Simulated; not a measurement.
# Sn2CeTl2, r2SCAN: a self-consistent calculation at fixed positions

Program: an electronic-structure code (development build), plane waves with its own PAW datasets. The cell is a known structure type with other elements put in, at an estimated volume. It was generated, and needn't be a real material.

## Input

Lengths are in Å, energies in eV and positions fractional. Keys for the starting density, mixing and convergence are left out.

```yaml
crystal:
  lattice:
    - [0.0, 4.811852, 0.0]
    - [4.811852, 0.0, 0.0]
    - [2.405926, 2.405926, -6.027561]
  atoms:
    - { symbol: Sn, position: [0.378, 0.378, 0.244] }
    - { symbol: Sn, position: [0.622, 0.622, 0.756] }
    - { symbol: Ce, position: [0.0, 0.0, 0.0] }
    - { symbol: Tl, position: [0.75, 0.25, 0.5] }
    - { symbol: Tl, position: [0.25, 0.75, 0.5] }
kpoints:
  mp_grid: { grid: [4, 4, 3], shift: [0.0, 0.0, 0.0] }
magnetization:
  spin_polarized: false
scf:
  occupations: { method: fermi_dirac }
  lower_state_search: standard
hamiltonian:
  pseudopotentials: { kind: paw }
  xc: r2scan
basis:
  ecutwfc: 500
```

## Result

- Free energy: -41583.3738 eV per cell, -8316.6748 eV per atom (its zero depends on the PAW datasets)
- Energy extrapolated to zero smearing: -41583.1961 eV per cell
- Valence electrons: 66
- k-points at the start of the run: 17
- Spin: not polarised

Electrons near each atom are the smooth valence density's integral over a sphere (radii in Å: Sn 1.40, Ce 1.40, Tl 1.40). The spheres may overlap, only waves up to 11 Å⁻¹ are summed, and the values aren't ionic charges.

| Atom | Electrons |
|---|---|
| Sn 1 | 12.36 |
| Sn 2 | 12.36 |
| Ce 3 | 9.21 |
| Tl 4 | 11.48 |
| Tl 5 | 11.48 |

Long-wave Fourier components of the smooth valence density, as its integral over the cell times exp(-iG·r), in electrons:

| h k l | d, Å | Re | Im |
|---|---|---|---|
| 0 0 1 | 6.028 | -11.8 | 0.00 |
| 0 1 0 | 4.469 | -8.04 | 0.00 |
| 0 1 1 | 4.469 | -8.05 | 0.00 |
| 1 0 0 | 4.469 | -8.04 | 0.00 |
| 1 0 1 | 4.469 | -8.05 | 0.00 |
| 1 1 1 | 3.402 | 7.75 | 0.00 |
| 1 -1 0 | 3.402 | 7.76 | 0.00 |
| 0 1 2 | 3.084 | 15.9 | 0.00 |
| 0 1 -1 | 3.084 | 15.9 | 0.00 |
| 1 0 2 | 3.084 | 15.9 | 0.00 |
| 1 0 -1 | 3.084 | 15.9 | 0.00 |
| 0 0 2 | 3.014 | 2.15 | 0.00 |
| 1 1 0 | 2.963 | 18.7 | 0.00 |
| 1 1 2 | 2.963 | 18.7 | 0.00 |

This state isn't known to be the ground state.
